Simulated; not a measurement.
# Nb2P2, BLYP: a self-consistent calculation at fixed positions

Program: an electronic-structure code (development build), plane waves with its own PAW datasets. The cell is a slab in vacuum. It was generated, and needn't be a real material.

## Input

Lengths are in Å, energies in eV and positions fractional. Keys for the starting density, mixing and convergence are left out.

```yaml
crystal:
  lattice:
    - [4.699998, 0.0, 0.0]
    - [0.055312, -6.018271, 0.0]
    - [0.0, 0.0, 17.647489]
  atoms:
    - { symbol: Nb, position: [0.737501, 0.039069, 0.058562], spin: 1.0 }
    - { symbol: Nb, position: [0.523096, 0.581766, 0.062034], spin: 1.0 }
    - { symbol: P, position: [0.283304, 0.057769, 0.055561] }
    - { symbol: P, position: [0.030102, 0.562551, 0.059115] }
kpoints:
  mp_grid: { grid: [4, 3, 1], shift: [0.5, 0.5, 0.0] }
magnetization:
  spin_polarized: true
scf:
  occupations: { method: fermi_dirac }
hamiltonian:
  pseudopotentials: { kind: paw }
  xc: blyp
basis:
  ecutwfc: 420
```

## Result

- Free energy: -10645.7707 eV per cell, -2661.4427 eV per atom (its zero depends on the PAW datasets)
- Energy extrapolated to zero smearing: -10645.6765 eV per cell
- Valence electrons: 36
- k-points at the start of the run: 6
- Spin: collinear
- Total spin moment of the cell: about 1.5 μB

Electrons near each atom are the smooth valence density's integral over a sphere (radii in Å: Nb 1.40, P 1.39). The spheres may overlap, only waves up to 11 Å⁻¹ are summed, and the values aren't ionic charges. The spin moments are the program's own, from other spheres that don't overlap.

| Atom | Electrons | Spin moment, μB |
|---|---|---|
| Nb 1 | 11.36 | 0.27 |
| Nb 2 | 11.26 | 0.42 |
| P 3 | 4.77 | -0.02 |
| P 4 | 4.62 | -0.02 |

Long-wave Fourier components of the smooth valence density, as its integral over the cell times exp(-iG·r), in electrons:

| h k l | d, Å | Re | Im |
|---|---|---|---|
| 0 0 1 | 17.648 | 32.7 | -12.8 |
| 0 0 2 | 8.824 | 23.9 | -22.2 |
| 0 1 0 | 6.018 | 1.09 | 2.82 |
| 0 0 3 | 5.883 | 12.6 | -26.2 |
| 0 1 1 | 5.696 | 2.23 | 2.39 |
| 0 1 -1 | 5.696 | -0.02 | 2.66 |
| 0 1 2 | 4.972 | 3.05 | 1.42 |
| 0 1 -2 | 4.972 | -0.83 | 2.06 |
| 1 0 0 | 4.700 | -7.73 | 6.99 |
| 1 0 1 | 4.542 | -4.49 | 9.33 |
| 1 0 -1 | 4.542 | -9.63 | 3.53 |
| 0 0 4 | 4.412 | 1.86 | -25.0 |
| 0 1 3 | 4.207 | 3.32 | 0.17 |
| 0 1 -3 | 4.207 | -1.20 | 1.29 |

This state isn't known to be the ground state.
